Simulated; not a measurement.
# SnNbRh, r2SCAN: a self-consistent calculation at fixed positions

Program: an electronic-structure code (development build), plane waves with its own PAW datasets. The cell matches entry 1523921 of the Crystallography Open Database, at 0.987 times its volume per atom.

## Input

Lengths are in Å, energies in eV and positions fractional. Keys for the starting density, mixing and convergence are left out.

```yaml
crystal:
  lattice:
    - [0.0, 3.05221585, 3.05221585]
    - [3.05221585, 0.0, 3.05221585]
    - [3.05221585, 3.05221585, 0.0]
  atoms:
    - { symbol: Sn, position: [0.25, 0.25, 0.25] }
    - { symbol: Nb, position: [0.0, 0.0, 0.0] }
    - { symbol: Rh, position: [0.5, 0.5, 0.5] }
kpoints:
  mp_grid: { grid: [5, 5, 5], shift: [0.0, 0.0, 0.0] }
magnetization:
  spin_polarized: false
scf:
  occupations: { method: fermi_dirac }
  lower_state_search: "off"
hamiltonian:
  pseudopotentials: { kind: paw }
  xc: r2scan
basis:
  ecutwfc: 500
```

## Result

- Free energy: -17016.4421 eV per cell, -5672.1474 eV per atom (its zero depends on the PAW datasets)
- Energy extrapolated to zero smearing: -17016.3887 eV per cell
- Valence electrons: 44
- k-points at the start of the run: 10
- Spin: not polarised

Electrons near each atom are the smooth valence density's integral over a sphere (radii in Å: Sn 1.40, Nb 1.40, Rh 1.40). The spheres may overlap, only waves up to 11 Å⁻¹ are summed, and the values aren't ionic charges.

| Atom | Electrons |
|---|---|
| Sn 1 | 12.92 |
| Nb 2 | 11.33 |
| Rh 3 | 16.39 |

Long-wave Fourier components of the smooth valence density, as its integral over the cell times exp(-iG·r), in electrons:

| h k l | d, Å | Re | Im |
|---|---|---|---|
| 0 1 0 | 3.524 | -4.22 | -9.25 |
| 1 0 0 | 3.524 | -4.22 | -9.25 |
| 0 0 1 | 3.524 | -4.22 | -9.25 |
| 1 1 1 | 3.524 | -4.22 | 9.25 |
| 0 1 1 | 3.052 | 9.40 | 0.00 |
| 1 0 1 | 3.052 | 9.40 | 0.00 |
| 1 1 0 | 3.052 | 9.40 | 0.00 |
| 0 1 -1 | 2.158 | 17.4 | 0.00 |
| 1 0 -1 | 2.158 | 17.4 | 0.00 |
| 1 1 2 | 2.158 | 17.4 | 0.00 |
| 1 2 1 | 2.158 | 17.4 | 0.00 |
| 1 -1 0 | 2.158 | 17.4 | 0.00 |
| 2 1 1 | 2.158 | 17.4 | 0.00 |
| 0 2 1 | 1.841 | -2.61 | 4.54 |

This state isn't known to be the ground state.
